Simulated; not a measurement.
# S2Cd2Cl2, PBE: a self-consistent calculation at fixed positions

Program: an electronic-structure code (development build), plane waves with its own PAW datasets. The cell is a known structure type with other elements put in, at an estimated volume. It was generated, and needn't be a real material.

## Input

Lengths are in Å, energies in eV and positions fractional. Keys for the starting density, mixing and convergence are left out.

```yaml
crystal:
  lattice:
    - [4.000608, 0.0, 0.0]
    - [0.0, 3.467194, 0.0]
    - [0.0, 0.0, 7.952008]
  atoms:
    - { symbol: S, position: [0.0, 0.5, 0.121] }
    - { symbol: S, position: [0.5, 0.0, 0.879] }
    - { symbol: Cd, position: [0.0, 0.0, 0.97] }
    - { symbol: Cd, position: [0.5, 0.5, 0.03] }
    - { symbol: Cl, position: [0.0, 0.0, 0.345] }
    - { symbol: Cl, position: [0.5, 0.5, 0.655] }
kpoints:
  mp_grid: { grid: [5, 5, 3], shift: [0.5, 0.5, 0.5] }
magnetization:
  spin_polarized: false
scf:
  occupations: { method: fermi_dirac }
  lower_state_search: "off"
hamiltonian:
  pseudopotentials: { kind: paw }
  xc: pbe
basis:
  ecutwfc: 420
```

## Result

- Free energy: -20459.0346 eV per cell, -3409.8391 eV per atom (its zero depends on the PAW datasets)
- Energy extrapolated to zero smearing: -20458.9641 eV per cell
- Valence electrons: 66
- k-points at the start of the run: 18
- Spin: not polarised

Electrons near each atom are the smooth valence density's integral over a sphere (radii in Å: S 1.32, Cd 1.40, Cl 1.28). The spheres may overlap, only waves up to 11 Å⁻¹ are summed, and the values aren't ionic charges.

| Atom | Electrons |
|---|---|
| S 1 | 6.53 |
| S 2 | 6.53 |
| Cd 3 | 20.27 |
| Cd 4 | 20.27 |
| Cl 5 | 6.16 |
| Cl 6 | 6.16 |

Long-wave Fourier components of the smooth valence density, as its integral over the cell times exp(-iG·r), in electrons:

| h k l | d, Å | Re | Im |
|---|---|---|---|
| 0 0 1 | 7.952 | 37.1 | 0.00 |
| 0 0 2 | 3.976 | 26.1 | 0.00 |
| 1 0 1 | 3.574 | 0.00 | -6.17 |
| 1 0 -1 | 3.574 | 0.00 | 6.17 |
| 0 1 1 | 3.178 | 0.00 | 2.85 |
| 0 1 -1 | 3.178 | 0.00 | -2.85 |
| 1 0 2 | 2.820 | 0.00 | 10.4 |
| 1 0 -2 | 2.820 | 0.00 | -10.4 |
| 0 0 3 | 2.651 | 23.9 | 0.00 |
| 1 1 0 | 2.620 | 25.7 | 0.00 |
| 1 -1 0 | 2.620 | 25.7 | 0.00 |
| 0 1 2 | 2.613 | 0.00 | 18.3 |
| 0 1 -2 | 2.613 | 0.00 | -18.3 |
| 1 1 1 | 2.489 | 17.3 | 0.00 |

This state isn't known to be the ground state.
